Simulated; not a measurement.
# MnNiO6Ba2, r2SCAN: a self-consistent calculation at fixed positions

Program: an electronic-structure code (development build), plane waves with its own PAW datasets. The cell is a known structure type with other elements put in, then strained and with its atoms displaced. It was generated, and needn't be a real material.

## Input

Lengths are in Å, energies in eV and positions fractional. Keys for the starting density, mixing and convergence are left out.

```yaml
crystal:
  lattice:
    - [-0.009764, 5.645359, 0.019029]
    - [5.602277, -0.009764, -0.013145]
    - [2.805641, 2.804212, -4.012945]
  atoms:
    - { symbol: Mn, position: [0.493521, 0.515053, 0.982932] }
    - { symbol: Ni, position: [0.983298, 0.981814, 0.025144] }
    - { symbol: O, position: [0.218041, 0.278298, 0.001018] }
    - { symbol: O, position: [0.286934, 0.770179, 0.017414] }
    - { symbol: O, position: [0.765303, 0.709043, 0.010951] }
    - { symbol: O, position: [0.713413, 0.220708, 0.987572] }
    - { symbol: O, position: [0.234629, 0.265661, 0.496905] }
    - { symbol: O, position: [0.748152, 0.733924, 0.525196] }
    - { symbol: Ba, position: [0.748173, 0.245291, 0.503773] }
    - { symbol: Ba, position: [0.231749, 0.74853, 0.50536] }
kpoints:
  mp_grid: { grid: [4, 4, 5], shift: [0.0, 0.5, 0.5] }
magnetization:
  spin_polarized: false
scf:
  occupations: { method: fermi_dirac }
  lower_state_search: "off"
hamiltonian:
  pseudopotentials: { kind: paw }
  xc: r2scan
total_charge: -1
basis:
  ecutwfc: 500
```

## Result

- Free energy: -25081.9204 eV per cell, -2508.1920 eV per atom (its zero depends on the PAW datasets)
- Energy extrapolated to zero smearing: -25081.7352 eV per cell
- Valence electrons: 90
- k-points at the start of the run: 40
- Spin: not polarised

Electrons near each atom are the smooth valence density's integral over a sphere (radii in Å: Mn 1.40, Ni 1.38, O 0.95, Ba 1.40). The spheres may overlap, only waves up to 11 Å⁻¹ are summed, and the values aren't ionic charges.

| Atom | Electrons |
|---|---|
| Mn 1 | 15.44 |
| Ni 2 | 17.78 |
| O 3 | 5.68 |
| O 4 | 5.71 |
| O 5 | 5.68 |
| O 6 | 5.66 |
| O 7 | 5.65 |
| O 8 | 5.73 |
| Ba 9 | 7.49 |
| Ba 10 | 7.49 |

Long-wave Fourier components of the smooth valence density, as its integral over the cell times exp(-iG·r), in electrons:

| h k l | d, Å | Re | Im |
|---|---|---|---|
| 1 0 0 | 4.633 | 3.34 | 1.27 |
| 0 1 1 | 4.605 | 3.79 | -0.79 |
| 1 0 1 | 4.604 | -0.18 | -2.45 |
| 0 1 0 | 4.585 | 1.54 | 2.80 |
| 0 0 1 | 4.016 | 26.4 | -0.63 |
| 1 -1 0 | 3.983 | 25.7 | 1.96 |
| 1 1 1 | 3.970 | 25.4 | 0.39 |
| 1 -1 -1 | 2.840 | 19.8 | 2.14 |
| 1 1 0 | 2.825 | 19.4 | 1.76 |
| 2 0 1 | 2.823 | 21.7 | 3.03 |
| 1 1 2 | 2.821 | 18.8 | 1.03 |
| 1 -1 1 | 2.817 | 19.4 | 0.61 |
| 0 2 1 | 2.801 | 21.4 | -1.07 |
| 1 0 -1 | 2.425 | 2.73 | 3.83 |

This state isn't known to be the ground state.
